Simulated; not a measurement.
# Os2Ti2C, r2SCAN: a self-consistent calculation at fixed positions

Program: an electronic-structure code (development build), plane waves with its own PAW datasets. The cell is a crystal's, with a point defect. It was generated, and needn't be a real material.

## Input

Lengths are in Å, energies in eV and positions fractional. Keys for the starting density, mixing and convergence are left out.

```yaml
crystal:
  lattice:
    - [6.378707, -0.004887, -0.025721]
    - [-0.002444, 3.192775, 0.002792]
    - [-0.012861, 0.002792, 3.193221]
  atoms:
    - { symbol: Os, position: [0.002085, 0.024843, 0.018677] }
    - { symbol: Os, position: [0.48416, 0.060582, 0.974629] }
    - { symbol: Ti, position: [0.263687, 0.49017, 0.484433] }
    - { symbol: Ti, position: [0.740526, 0.513383, 0.447825] }
    - { symbol: C, position: [0.755236, 0.908903, 0.840372] }
kpoints:
  mp_grid: { grid: [3, 6, 6], shift: [0.0, 0.0, 0.0] }
magnetization:
  spin_polarized: false
scf:
  occupations: { method: methfessel_paxton, width: 0.0673 }
  lower_state_search: "off"
hamiltonian:
  pseudopotentials: { kind: paw }
  xc: r2scan
basis:
  ecutwfc: 500
```

## Result

- Free energy: -28054.7964 eV per cell, -5610.9593 eV per atom (its zero depends on the PAW datasets)
- Energy extrapolated to zero smearing: -28054.7961 eV per cell
- Valence electrons: 60
- k-points at the start of the run: 56
- Spin: not polarised

Electrons near each atom are the smooth valence density's integral over a sphere (radii in Å: Os 1.40, Ti 1.40, C 1.06). The spheres may overlap, only waves up to 11 Å⁻¹ are summed, and the values aren't ionic charges.

| Atom | Electrons |
|---|---|
| Os 1 | 15.45 |
| Os 2 | 15.36 |
| Ti 3 | 11.18 |
| Ti 4 | 11.74 |
| C 5 | 4.91 |

Long-wave Fourier components of the smooth valence density, as its integral over the cell times exp(-iG·r), in electrons:

| h k l | d, Å | Re | Im |
|---|---|---|---|
| 1 0 0 | 6.378 | -1.35 | 1.98 |
| 0 0 1 | 3.193 | 5.66 | -0.66 |
| 0 1 0 | 3.193 | 5.39 | -3.57 |
| 2 0 0 | 3.189 | 1.47 | 2.27 |
| 1 0 -1 | 2.865 | 1.37 | 2.67 |
| 1 -1 0 | 2.857 | 4.25 | -0.97 |
| 1 1 0 | 2.853 | -0.99 | 2.90 |
| 1 0 1 | 2.846 | 0.91 | -1.59 |
| 2 0 -1 | 2.266 | 22.6 | -0.30 |
| 0 1 1 | 2.260 | 22.9 | 0.84 |
| 2 -1 0 | 2.258 | 21.0 | 5.18 |
| 0 1 -1 | 2.256 | 23.9 | -6.66 |
| 2 1 0 | 2.255 | 21.9 | -3.50 |
| 2 0 1 | 2.248 | 21.5 | 1.93 |

This state isn't known to be the ground state.
